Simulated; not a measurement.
# CoWO6Sr2, a composed functional: a self-consistent calculation at fixed positions

Program: an electronic-structure code (development build), plane waves with its own PAW datasets. The cell is a known structure type with other elements put in, at an estimated volume. It was generated, and needn't be a real material.

## Input

Lengths are in Å, energies in eV and positions fractional. Keys for the starting density, mixing and convergence are left out.

```yaml
crystal:
  lattice:
    - [0.0, 3.95575581, 3.95575581]
    - [3.95575581, 0.0, 3.95575581]
    - [3.95575581, 3.95575581, 0.0]
  atoms:
    - { symbol: Co, position: [0.5, 0.5, 0.5] }
    - { symbol: W, position: [0.0, 0.0, 0.0] }
    - { symbol: O, position: [0.725, 0.275, 0.275] }
    - { symbol: O, position: [0.275, 0.725, 0.275] }
    - { symbol: O, position: [0.275, 0.725, 0.725] }
    - { symbol: O, position: [0.725, 0.275, 0.725] }
    - { symbol: O, position: [0.275, 0.275, 0.725] }
    - { symbol: O, position: [0.725, 0.725, 0.275] }
    - { symbol: Sr, position: [0.25, 0.25, 0.25] }
    - { symbol: Sr, position: [0.75, 0.75, 0.75] }
kpoints:
  mp_grid: { grid: [4, 4, 4], shift: [0.0, 0.0, 0.0] }
magnetization:
  spin_polarized: false
scf:
  occupations: { method: methfessel_paxton, width: 0.0385 }
  lower_state_search: "off"
hamiltonian:
  pseudopotentials: { kind: paw }
  xc:
    exchange: { pbe: { weight: 1.0, kappa: 0.655, mu: 0.2667 } }
    correlation: pbesol
basis:
  ecutwfc: 420
```

## Result

- Free energy: -26185.0592 eV per cell, -2618.5059 eV per atom (its zero depends on the PAW datasets)
- Energy extrapolated to zero smearing: -26185.0591 eV per cell
- Valence electrons: 87
- k-points at the start of the run: 8
- Spin: not polarised

Electrons near each atom are the smooth valence density's integral over a sphere (radii in Å: Co 1.39, W 1.40, O 0.95, Sr 1.40). The spheres may overlap, only waves up to 11 Å⁻¹ are summed, and the values aren't ionic charges.

| Atom | Electrons |
|---|---|
| Co 1 | 19.38 |
| W 2 | 12.14 |
| O 3 | 5.70 |
| O 4 | 5.70 |
| O 5 | 5.70 |
| O 6 | 5.70 |
| O 7 | 5.70 |
| O 8 | 5.70 |
| Sr 9 | 8.03 |
| Sr 10 | 8.03 |

Long-wave Fourier components of the smooth valence density, as its integral over the cell times exp(-iG·r), in electrons:

| h k l | d, Å | Re | Im |
|---|---|---|---|
| 0 0 1 | 4.568 | -9.47 | 0.00 |
| 0 1 0 | 4.568 | -9.47 | 0.00 |
| 1 0 0 | 4.568 | -9.47 | 0.00 |
| 1 1 1 | 4.568 | -9.47 | 0.00 |
| 0 1 1 | 3.956 | 21.6 | 0.00 |
| 1 0 1 | 3.956 | 21.6 | 0.00 |
| 1 1 0 | 3.956 | 21.6 | 0.00 |
| 1 2 1 | 2.797 | 19.3 | 0.00 |
| 2 1 1 | 2.797 | 19.3 | 0.00 |
| 0 1 -1 | 2.797 | 19.3 | 0.00 |
| 1 0 -1 | 2.797 | 19.3 | 0.00 |
| 1 1 2 | 2.797 | 19.3 | 0.00 |
| 1 -1 0 | 2.797 | 19.3 | 0.00 |
| 0 1 2 | 2.385 | -4.49 | 0.00 |

This state isn't known to be the ground state.
